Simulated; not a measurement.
# TbS2Rb, PBE: a self-consistent calculation at fixed positions

Program: an electronic-structure code (development build), plane waves with its own PAW datasets. The cell matches entry 4030797 of the Crystallography Open Database, at 1.006 times its volume per atom.

## Input

Lengths are in Å, energies in eV and positions fractional. Keys for the starting density, mixing and convergence are left out.

```yaml
crystal:
  lattice:
    - [2.043989, 3.540288, 0.0]
    - [-2.043989, 3.540288, 0.0]
    - [-2.043989, 1.180093, 7.639578]
  atoms:
    - { symbol: Tb, position: [0.5, 0.0, 0.5] }
    - { symbol: S, position: [0.2315, 0.537, 0.6945] }
    - { symbol: S, position: [0.7685, 0.463, 0.3055] }
    - { symbol: Rb, position: [0.0, 0.0, 0.0] }
kpoints:
  mp_grid: { grid: [5, 5, 3], shift: [0.0, 0.0, 0.0] }
magnetization:
  spin_polarized: false
scf:
  occupations: { method: fermi_dirac }
  lower_state_search: "off"
hamiltonian:
  pseudopotentials: { kind: paw }
  xc: pbe
basis:
  ecutwfc: 420
```

## Result

- Free energy: -15017.0738 eV per cell, -3754.2685 eV per atom (its zero depends on the PAW datasets)
- Energy extrapolated to zero smearing: -15016.6692 eV per cell
- Valence electrons: 40
- k-points at the start of the run: 24
- Spin: not polarised

Electrons near each atom are the smooth valence density's integral over a sphere (radii in Å: Tb 1.40, S 1.32, Rb 1.40). The spheres may overlap, only waves up to 11 Å⁻¹ are summed, and the values aren't ionic charges.

| Atom | Electrons |
|---|---|
| Tb 1 | 16.80 |
| S 2 | 5.34 |
| S 3 | 5.34 |
| Rb 4 | 7.48 |

Long-wave Fourier components of the smooth valence density, as its integral over the cell times exp(-iG·r), in electrons:

| h k l | d, Å | Re | Im |
|---|---|---|---|
| 0 0 1 | 7.640 | -13.2 | 0.00 |
| 0 0 2 | 3.820 | 13.1 | 0.00 |
| 0 1 1 | 3.499 | -7.07 | 0.00 |
| 1 0 0 | 3.499 | -7.07 | 0.00 |
| 1 1 0 | 3.499 | -7.07 | 0.00 |
| 0 1 0 | 3.382 | 11.1 | 0.00 |
| 1 0 -1 | 3.382 | 11.1 | 0.00 |
| 1 1 1 | 3.382 | 11.1 | 0.00 |
| 0 1 2 | 3.012 | 20.7 | 0.00 |
| 1 0 1 | 3.012 | 20.7 | 0.00 |
| 1 1 -1 | 3.012 | 20.7 | 0.00 |
| 0 1 -1 | 2.802 | -4.63 | 0.00 |
| 1 0 -2 | 2.802 | -4.63 | 0.00 |
| 1 1 2 | 2.802 | -4.63 | 0.00 |

This state isn't known to be the ground state.
